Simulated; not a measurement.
# N2SO2C2SiH8, r2SCAN: a self-consistent calculation at fixed positions

Program: an electronic-structure code (development build), plane waves with its own PAW datasets. The system is an isolated atom, molecule or cluster in a periodic box.

## Input

Lengths are in Å, energies in eV and positions fractional. Keys for the starting density, mixing and convergence are left out.

```yaml
crystal:
  lattice:
    - [14.568284, 0.0, 0.0]
    - [0.0, 13.433777, 0.0]
    - [0.0, 0.0, 13.766032]
  atoms:
    - { symbol: "N", position: [0.54447931, 0.6065438, 0.384866624] }
    - { symbol: S, position: [0.646799352, 0.65038099, 0.374733861] }
    - { symbol: O, position: [0.683603321, 0.63667562, 0.48664523] }
    - { symbol: C, position: [0.523743479, 0.519368492, 0.355820326] }
    - { symbol: "N", position: [0.414888431, 0.479064167, 0.385715246] }
    - { symbol: Si, position: [0.404191103, 0.441396174, 0.506503671] }
    - { symbol: C, position: [0.482143372, 0.51760645, 0.581147958] }
    - { symbol: O, position: [0.573999159, 0.442771514, 0.334835543] }
    - { symbol: H, position: [0.629712659, 0.656883054, 0.533116743] }
    - { symbol: H, position: [0.378977903, 0.542012472, 0.370023332] }
    - { symbol: H, position: [0.316396679, 0.460584347, 0.545963447] }
    - { symbol: H, position: [0.434990186, 0.343116946, 0.520870858] }
    - { symbol: H, position: [0.466398226, 0.522127691, 0.665164457] }
    - { symbol: H, position: [0.481117165, 0.603185827, 0.560090038] }
    - { symbol: H, position: [0.558880934, 0.489767579, 0.575866215] }
    - { symbol: H, position: [0.617749694, 0.428551169, 0.388241819] }
kpoints:
  mp_grid: { grid: [1, 1, 1], shift: [0.0, 0.0, 0.0] }
magnetization:
  spin_polarized: false
scf:
  occupations: { method: fixed }
  lower_state_search: "off"
hamiltonian:
  pseudopotentials: { kind: paw }
  xc: r2scan
basis:
  ecutwfc: 500
```

## Result

- Free energy: -4078.6444 eV per cell, -254.9153 eV per atom (its zero depends on the PAW datasets)
- Valence electrons: 48
- k-points at the start of the run: 1
- Spin: not polarised

Electrons near each atom are the smooth valence density's integral over a sphere (radii in Å: N 1.02, S 1.32, O 0.95, C 1.06, Si 1.40, H 0.66). The spheres may overlap, only waves up to 11 Å⁻¹ are summed, and the values aren't ionic charges.

| Atom | Electrons |
|---|---|
| N 1 | 5.52 |
| S 2 | 6.37 |
| O 3 | 5.86 |
| C 4 | 5.05 |
| N 5 | 5.19 |
| Si 6 | 4.71 |
| C 7 | 4.28 |
| O 8 | 6.09 |
| H 9 | 0.86 |
| H 10 | 0.96 |
| H 11 | 0.78 |
| H 12 | 0.79 |
| H 13 | 0.77 |
| H 14 | 0.77 |
| H 15 | 0.77 |
| H 16 | 0.96 |

Long-wave Fourier components of the smooth valence density, as its integral over the cell times exp(-iG·r), in electrons:

| h k l | d, Å | Re | Im |
|---|---|---|---|
| 1 0 0 | 14.568 | -37.2 | 8.96 |
| 0 0 1 | 13.766 | -36.4 | -16.3 |
| 0 1 0 | 13.434 | -39.1 | 9.27 |
| 1 0 1 | 10.006 | 33.4 | 6.50 |
| 1 0 -1 | 10.006 | 21.5 | -19.4 |
| 1 1 0 | 9.876 | 22.0 | -9.66 |
| 1 -1 0 | 9.876 | 40.5 | 0.33 |
| 0 1 1 | 9.614 | 32.5 | 5.24 |
| 0 1 -1 | 9.614 | 26.1 | -21.0 |
| 1 1 1 | 8.024 | -20.5 | -1.08 |
| 1 1 -1 | 8.024 | -8.82 | 15.4 |
| 1 -1 1 | 8.024 | -33.3 | -14.3 |
| 1 -1 -1 | 8.024 | -28.8 | 12.0 |
| 2 0 0 | 7.284 | 15.0 | -8.68 |

This state isn't known to be the ground state.
